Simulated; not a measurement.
# KF6RhRb2, RPBE +U: a self-consistent calculation at fixed positions

Program: an electronic-structure code (development build), plane waves with its own PAW datasets. The cell matches entry 1539954 of the Crystallography Open Database, at 0.989 times its volume per atom.

## Input

Lengths are in Å, energies in eV and positions fractional. Keys for the starting density, mixing and convergence are left out.

```yaml
crystal:
  lattice:
    - [0.0, 4.421706, 4.421706]
    - [4.421706, 0.0, 4.421706]
    - [4.421706, 4.421706, 0.0]
  atoms:
    - { symbol: K, position: [0.5, 0.5, 0.5] }
    - { symbol: F, position: [0.776, 0.224, 0.224] }
    - { symbol: F, position: [0.224, 0.776, 0.224] }
    - { symbol: F, position: [0.224, 0.776, 0.776] }
    - { symbol: F, position: [0.776, 0.224, 0.776] }
    - { symbol: F, position: [0.224, 0.224, 0.776] }
    - { symbol: F, position: [0.776, 0.776, 0.224] }
    - { symbol: Rh, position: [0.0, 0.0, 0.0] }
    - { symbol: Rb, position: [0.25, 0.25, 0.25] }
    - { symbol: Rb, position: [0.75, 0.75, 0.75] }
kpoints:
  mp_grid: { grid: [4, 4, 4], shift: [0.0, 0.0, 0.0] }
magnetization:
  spin_polarized: true
scf:
  occupations: { method: fermi_dirac, width: 0.0465 }
hamiltonian:
  pseudopotentials: { kind: paw }
  xc: rpbe
  hubbard:
    projectors: atomic
    sites: [{ species: Rh, l: d, u_eff: 0.56 }]
    double_counting: amf
basis:
  ecutwfc: 420
```

## Result

- Free energy: -19370.1464 eV per cell, -1937.0146 eV per atom (its zero depends on the PAW datasets)
- Energy extrapolated to zero smearing: -19370.1464 eV per cell
- Valence electrons: 86
- k-points at the start of the run: 8
- Spin: collinear, with every site's spin moment under 0.01 μB

Electrons near each atom are the smooth valence density's integral over a sphere (radii in Å: K 1.40, F 0.96, Rh 1.40, Rb 1.40). The spheres may overlap, only waves up to 11 Å⁻¹ are summed, and the values aren't ionic charges.

| Atom | Electrons |
|---|---|
| K 1 | 7.98 |
| F 2 | 6.72 |
| F 3 | 6.72 |
| F 4 | 6.72 |
| F 5 | 6.72 |
| F 6 | 6.72 |
| F 7 | 6.72 |
| Rh 8 | 16.69 |
| Rb 9 | 7.46 |
| Rb 10 | 7.46 |

Eigenvalues of the Hubbard occupation matrices (spin up; spin down):

- Rh 8 4d: 0.48 0.48 0.99 0.99 0.99; 0.48 0.48 0.99 0.99 0.99

Long-wave Fourier components of the smooth valence density, as its integral over the cell times exp(-iG·r), in electrons:

| h k l | d, Å | Re | Im |
|---|---|---|---|
| 0 0 1 | 5.106 | 13.3 | 0.00 |
| 0 1 0 | 5.106 | 13.3 | 0.00 |
| 1 0 0 | 5.106 | 13.3 | 0.00 |
| 1 1 1 | 5.106 | 13.3 | 0.00 |
| 0 1 1 | 4.422 | 21.3 | 0.00 |
| 1 0 1 | 4.422 | 21.3 | 0.00 |
| 1 1 0 | 4.422 | 21.3 | 0.00 |
| 0 1 -1 | 3.127 | 14.8 | 0.00 |
| 1 0 -1 | 3.127 | 14.8 | 0.00 |
| 1 1 2 | 3.127 | 14.8 | 0.00 |
| 1 2 1 | 3.127 | 14.8 | 0.00 |
| 1 -1 0 | 3.127 | 14.8 | 0.00 |
| 2 1 1 | 3.127 | 14.8 | 0.00 |
| 0 1 2 | 2.666 | 3.47 | 0.00 |

This state isn't known to be the ground state.
